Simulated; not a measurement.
# NSm, a composed functional: a self-consistent calculation at fixed positions

Program: an electronic-structure code (development build), plane waves with its own PAW datasets. The cell is strained, with displaced atoms. It was generated, and needn't be a real material.

## Input

Lengths are in Å, energies in eV and positions fractional. Keys for the starting density, mixing and convergence are left out.

```yaml
crystal:
  lattice:
    - [-0.062069, 2.553344, 2.601192]
    - [2.438441, 0.018284, 2.520839]
    - [2.517234, 2.551784, -0.060509]
  atoms:
    - { symbol: "N", position: [0.004269, 0.057271, 0.998196] }
    - { symbol: Sm, position: [0.461655, 0.511646, 0.493872] }
kpoints:
  mp_grid: { grid: [6, 6, 6], shift: [0.5, 0.5, 0.5] }
magnetization:
  spin_polarized: false
scf:
  occupations: { method: fermi_dirac }
  lower_state_search: "off"
hamiltonian:
  pseudopotentials: { kind: paw }
  xc: { exchange: pbe, correlation: none }
basis:
  ecutwfc: 420
```

## Result

- Free energy: -8524.4896 eV per cell, -4262.2448 eV per atom (its zero depends on the PAW datasets)
- Energy extrapolated to zero smearing: -8524.2359 eV per cell
- Valence electrons: 21
- k-points at the start of the run: 108
- Spin: not polarised

Electrons near each atom are the smooth valence density's integral over a sphere (radii in Å: N 1.02, Sm 1.40). The spheres may overlap, only waves up to 11 Å⁻¹ are summed, and the values aren't ionic charges.

| Atom | Electrons |
|---|---|
| N 1 | 4.78 |
| Sm 2 | 13.77 |

Long-wave Fourier components of the smooth valence density, as the integral over the cell of the density times exp(-iG·r), in electrons:

| h k l | d, Å | Re | Im |
|---|---|---|---|
| 1 0 0 | 2.995 | -4.87 | -2.16 |
| 0 0 1 | 2.994 | -5.11 | -0.29 |
| 1 1 1 | 2.900 | -5.02 | -2.97 |
| 0 1 0 | 2.873 | -5.10 | -0.59 |
| 1 1 0 | 2.588 | 10.1 | 0.04 |
| 1 0 1 | 2.543 | 9.95 | 1.93 |
| 0 1 1 | 2.506 | 9.85 | -1.27 |
| 1 0 -1 | 1.852 | 5.95 | 0.81 |
| 2 1 1 | 1.821 | 5.30 | 1.14 |
| 0 1 -1 | 1.807 | 5.59 | -1.04 |
| 1 1 2 | 1.791 | 5.40 | 0.39 |
| 1 -1 0 | 1.779 | 5.25 | 1.74 |
| 1 2 1 | 1.753 | 4.92 | -0.53 |
| 2 1 0 | 1.581 | -1.72 | -1.67 |

A later search on this cell and these settings reached a lower state, so the state above isn't the ground state. Spin polarisation was switched off, and a magnetic state may lie much lower.
